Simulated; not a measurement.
# Si2ClNi2, PBE: a self-consistent calculation at fixed positions

Program: an electronic-structure code (development build), plane waves with its own PAW datasets. The cell is a known structure type with other elements put in, then strained and with its atoms displaced. It was generated, and needn't be a real material.

## Input

Lengths are in Å, energies in eV and positions fractional. Keys for the starting density, mixing and convergence are left out.

```yaml
crystal:
  lattice:
    - [-0.018769, 4.02593, 0.102551]
    - [3.97203, -0.018769, -0.069861]
    - [2.057155, 1.885377, -4.587487]
  atoms:
    - { symbol: Si, position: [0.42023, 0.376148, 0.182343] }
    - { symbol: Si, position: [0.554939, 0.615434, 0.731885] }
    - { symbol: Cl, position: [0.030106, 0.067784, 0.951637] }
    - { symbol: Ni, position: [0.753456, 0.261626, 0.539875] }
    - { symbol: Ni, position: [0.269077, 0.832255, 0.501294] }
kpoints:
  mp_grid: { grid: [5, 5, 4], shift: [0.5, 0.5, 0.5] }
magnetization:
  spin_polarized: false
scf:
  occupations: { method: fermi_dirac }
  lower_state_search: "off"
hamiltonian:
  pseudopotentials: { kind: paw }
  xc: pbe
basis:
  ecutwfc: 420
```

## Result

- Free energy: -14027.8685 eV per cell, -2805.5737 eV per atom (its zero depends on the PAW datasets)
- Energy extrapolated to zero smearing: -14027.8173 eV per cell
- Valence electrons: 51
- k-points at the start of the run: 50
- Spin: not polarised

Electrons near each atom are the smooth valence density's integral over a sphere (radii in Å: Si 1.40, Cl 1.28, Ni 1.38). The spheres may overlap, only waves up to 11 Å⁻¹ are summed, and the values aren't ionic charges.

| Atom | Electrons |
|---|---|
| Si 1 | 3.64 |
| Si 2 | 4.51 |
| Cl 3 | 6.17 |
| Ni 4 | 17.76 |
| Ni 5 | 18.04 |

Long-wave Fourier components of the smooth valence density, as its integral over the cell times exp(-iG·r), in electrons:

| h k l | d, Å | Re | Im |
|---|---|---|---|
| 0 0 1 | 4.597 | -25.6 | 5.79 |
| 1 0 0 | 3.756 | -0.36 | -0.97 |
| 0 1 1 | 3.692 | -0.91 | -0.14 |
| 1 0 1 | 3.618 | 0.60 | 0.24 |
| 0 1 0 | 3.600 | 7.76 | -3.69 |
| 1 -1 0 | 2.837 | -20.6 | -4.96 |
| 1 1 1 | 2.814 | -18.2 | 12.2 |
| 1 0 -1 | 2.500 | 6.79 | -0.89 |
| 1 -1 -1 | 2.482 | 26.0 | 8.19 |
| 0 1 2 | 2.468 | 2.39 | 0.96 |
| 1 1 0 | 2.412 | 23.9 | -9.75 |
| 1 1 2 | 2.389 | 21.7 | -14.1 |
| 0 1 -1 | 2.386 | -5.79 | -0.18 |
| 1 0 2 | 2.380 | 6.84 | -0.26 |

This state isn't known to be the ground state.
